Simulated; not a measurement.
# Br2Ho2Ti2, a composed functional: a self-consistent calculation at fixed positions

Program: an electronic-structure code (development build), plane waves with its own PAW datasets. The cell is a known structure type with other elements put in, then strained and with its atoms displaced. It was generated, and needn't be a real material.

## Input

Lengths are in Å, energies in eV and positions fractional. Keys for the starting density, mixing and convergence are left out.

```yaml
crystal:
  lattice:
    - [4.262149, -0.133093, -0.08074]
    - [-0.133093, 4.248108, 0.047613]
    - [-0.151969, 0.089617, 8.202816]
  atoms:
    - { symbol: Br, position: [0.2511, 0.24468, 0.248649] }
    - { symbol: Br, position: [0.768027, 0.783277, 0.737596] }
    - { symbol: Ho, position: [0.283138, 0.245293, 0.66076] }
    - { symbol: Ho, position: [0.745875, 0.743153, 0.332759] }
    - { symbol: Ti, position: [0.747678, 0.25194, 0.004656] }
    - { symbol: Ti, position: [0.249603, 0.726607, 0.999025] }
kpoints:
  mp_grid: { grid: [4, 4, 3], shift: [0.5, 0.5, 0.5] }
magnetization:
  spin_polarized: false
scf:
  occupations: { method: fermi_dirac, width: 0.0379 }
  lower_state_search: "off"
hamiltonian:
  pseudopotentials: { kind: paw }
  xc: { exchange: { rpw86: 0.54, slater: 0.46 }, correlation: lda }
basis:
  ecutwfc: 420
```

## Result

- Free energy: -33154.5818 eV per cell, -5525.7636 eV per atom (its zero depends on the PAW datasets)
- Energy extrapolated to zero smearing: -33154.3958 eV per cell
- Valence electrons: 80
- k-points at the start of the run: 24
- Spin: not polarised

Electrons near each atom are the smooth valence density's integral over a sphere (radii in Å: Br 1.40, Ho 1.40, Ti 1.40). The spheres may overlap, only waves up to 11 Å⁻¹ are summed, and the values aren't ionic charges.

| Atom | Electrons |
|---|---|
| Br 1 | 6.17 |
| Br 2 | 6.16 |
| Ho 3 | 19.00 |
| Ho 4 | 19.00 |
| Ti 5 | 10.74 |
| Ti 6 | 10.73 |

Long-wave Fourier components of the smooth valence density, as its integral over the cell times exp(-iG·r), in electrons:

| h k l | d, Å | Re | Im |
|---|---|---|---|
| 0 0 1 | 8.197 | 1.73 | -0.69 |
| 1 0 0 | 4.254 | -3.49 | 0.34 |
| 0 1 0 | 4.241 | -0.62 | -0.19 |
| 0 0 2 | 4.099 | -5.65 | -1.79 |
| 1 0 -1 | 3.833 | -17.3 | 1.95 |
| 0 1 1 | 3.799 | 17.4 | 1.80 |
| 0 1 -1 | 3.736 | -20.0 | -1.52 |
| 1 0 1 | 3.721 | 20.7 | -1.87 |
| 1 -1 0 | 3.101 | 18.7 | -2.48 |
| 1 0 -2 | 3.007 | 23.7 | -3.24 |
| 0 1 2 | 2.978 | -25.5 | -1.94 |
| 1 -1 -1 | 2.941 | -30.1 | 3.05 |
| 0 1 -2 | 2.918 | 21.8 | 0.05 |
| 1 1 0 | 2.915 | -17.8 | 3.33 |

This state isn't known to be the ground state.
